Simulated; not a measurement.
# I4O12Li4, PBE: a self-consistent calculation at fixed positions

Program: an electronic-structure code (development build), plane waves with its own PAW datasets. The cell is disordered. It was generated, and needn't be a real material.

## Input

Lengths are in Å, energies in eV and positions fractional. Keys for the starting density, mixing and convergence are left out.

```yaml
crystal:
  lattice:
    - [6.741876, 0.166312, 1.287661]
    - [2.078149, 5.925683, -1.172649]
    - [0.757257, 0.862256, 6.764995]
  atoms:
    - { symbol: I, position: [0.830478, 0.88416, 0.586085] }
    - { symbol: I, position: [0.12795, 0.141481, 0.50727] }
    - { symbol: I, position: [0.623723, 0.69365, 0.941593] }
    - { symbol: I, position: [0.696937, 0.242721, 0.337331] }
    - { symbol: O, position: [0.088943, 0.073758, 0.17163] }
    - { symbol: O, position: [0.518267, 0.08092, 0.095423] }
    - { symbol: O, position: [0.221823, 0.300824, 0.178065] }
    - { symbol: O, position: [0.806558, 0.50872, 0.550368] }
    - { symbol: O, position: [0.420995, 0.922241, 0.737988] }
    - { symbol: O, position: [0.147765, 0.144696, 0.893503] }
    - { symbol: O, position: [0.386752, 0.555966, 0.331148] }
    - { symbol: O, position: [0.108316, 0.522199, 0.454503] }
    - { symbol: O, position: [0.943647, 0.536593, 0.265613] }
    - { symbol: O, position: [0.150255, 0.77581, 0.277084] }
    - { symbol: O, position: [0.27316, 0.744761, 0.618103] }
    - { symbol: O, position: [0.294322, 0.705266, 0.889055] }
    - { symbol: Li, position: [0.927803, 0.833123, 0.06439] }
    - { symbol: Li, position: [0.785701, 0.222285, 0.896156] }
    - { symbol: Li, position: [0.329223, 0.373175, 0.70662] }
    - { symbol: Li, position: [0.555296, 0.820461, 0.366968] }
kpoints:
  mp_grid: { grid: [3, 3, 3], shift: [0.0, 0.0, 0.0] }
magnetization:
  spin_polarized: false
scf:
  occupations: { method: gaussian, width: 0.0716 }
  lower_state_search: "off"
hamiltonian:
  pseudopotentials: { kind: paw }
  xc: pbe
basis:
  ecutwfc: 420
```

## Result

- Free energy: -37635.1697 eV per cell, -1881.7585 eV per atom (its zero depends on the PAW datasets)
- Energy extrapolated to zero smearing: -37635.1530 eV per cell
- Valence electrons: 152
- k-points at the start of the run: 14
- Spin: not polarised

Electrons near each atom are the smooth valence density's integral over a sphere (radii in Å: I 1.40, O 0.95, Li 1.40). The spheres may overlap, only waves up to 11 Å⁻¹ are summed, and the values aren't ionic charges.

| Atom | Electrons |
|---|---|
| I 1 | 15.00 |
| I 2 | 14.90 |
| I 3 | 14.95 |
| I 4 | 14.97 |
| O 5 | 5.32 |
| O 6 | 5.35 |
| O 7 | 5.21 |
| O 8 | 5.36 |
| O 9 | 5.30 |
| O 10 | 5.29 |
| O 11 | 5.30 |
| O 12 | 5.31 |
| O 13 | 5.30 |
| O 14 | 5.31 |
| O 15 | 5.29 |
| O 16 | 5.33 |
| Li 17 | 2.61 |
| Li 18 | 2.59 |
| Li 19 | 2.49 |
| Li 20 | 2.62 |

Long-wave Fourier components of the smooth valence density, as the integral over the cell of the density times exp(-iG·r), in electrons:

| h k l | d, Å | Re | Im |
|---|---|---|---|
| 0 0 1 | 6.496 | -20.3 | -10.5 |
| 1 0 0 | 6.188 | 7.95 | -1.82 |
| 0 1 0 | 6.026 | 10.5 | 6.13 |
| 1 0 1 | 5.435 | -21.9 | -8.10 |
| 1 1 0 | 5.277 | 0.76 | -13.3 |
| 0 1 -1 | 4.740 | 20.3 | -0.91 |
| 1 1 1 | 4.456 | 5.67 | -19.3 |
| 0 1 1 | 4.154 | -20.9 | 17.1 |
| 1 0 -1 | 3.899 | -20.2 | 5.08 |
| 1 1 -1 | 3.812 | -17.8 | -4.00 |
| 1 -1 0 | 3.742 | 8.57 | 7.97 |
| 1 -1 1 | 3.716 | -4.19 | 14.3 |
| 1 0 2 | 3.352 | 3.69 | -4.00 |
| 0 0 2 | 3.248 | 9.31 | 5.50 |

This state isn't known to be the ground state.
